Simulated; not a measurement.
# Rh2Sm2, PBE: a self-consistent calculation at fixed positions

Program: an electronic-structure code (development build), plane waves with its own PAW datasets. The cell is strained, with displaced atoms. It was generated, and needn't be a real material.

## Input

Lengths are in Å, energies in eV and positions fractional. Keys for the starting density, mixing and convergence are left out.

```yaml
crystal:
  lattice:
    - [6.758617, -0.008288, -0.001657]
    - [-0.004144, 3.373832, 0.004407]
    - [-0.000829, 0.004407, 3.379753]
  atoms:
    - { symbol: Rh, position: [0.00806, 0.984087, 0.976722] }
    - { symbol: Rh, position: [0.50064, 0.996848, 0.029356] }
    - { symbol: Sm, position: [0.243889, 0.52183, 0.500923] }
    - { symbol: Sm, position: [0.758524, 0.48889, 0.517824] }
kpoints:
  mp_grid: { grid: [3, 5, 5], shift: [0.5, 0.0, 0.0] }
magnetization:
  spin_polarized: false
scf:
  occupations: { method: fermi_dirac }
  lower_state_search: "off"
hamiltonian:
  pseudopotentials: { kind: paw }
  xc: pbe
basis:
  ecutwfc: 420
```

## Result

- Free energy: -29288.6027 eV per cell, -7322.1507 eV per atom (its zero depends on the PAW datasets)
- Energy extrapolated to zero smearing: -29287.9501 eV per cell
- Valence electrons: 66
- k-points at the start of the run: 38
- Spin: not polarised

Electrons near each atom are the smooth valence density's integral over a sphere (radii in Å: Rh 1.40, Sm 1.40). The spheres may overlap, only waves up to 11 Å⁻¹ are summed, and the values aren't ionic charges.

| Atom | Electrons |
|---|---|
| Rh 1 | 16.36 |
| Rh 2 | 16.26 |
| Sm 3 | 13.96 |
| Sm 4 | 13.92 |

Long-wave Fourier components of the smooth valence density, as its integral over the cell times exp(-iG·r), in electrons:

| h k l | d, Å | Re | Im |
|---|---|---|---|
| 1 0 0 | 6.759 | 1.25 | -0.73 |
| 0 0 1 | 3.380 | 3.96 | 0.70 |
| 2 0 0 | 3.379 | 4.25 | -1.00 |
| 0 1 0 | 3.374 | 4.28 | 2.07 |
| 1 0 -1 | 3.023 | 0.09 | -4.07 |
| 1 0 1 | 3.022 | -1.58 | 3.20 |
| 1 -1 0 | 3.022 | -2.72 | -1.44 |
| 1 1 0 | 3.016 | 0.99 | 0.33 |
| 0 1 1 | 2.391 | 29.9 | -0.54 |
| 2 -1 0 | 2.390 | 29.9 | -1.70 |
| 2 0 -1 | 2.390 | 29.9 | -0.02 |
| 2 0 1 | 2.389 | 29.9 | -2.21 |
| 2 1 0 | 2.385 | 30.2 | -0.55 |
| 0 1 -1 | 2.385 | 29.9 | 1.66 |

This state isn't known to be the ground state.
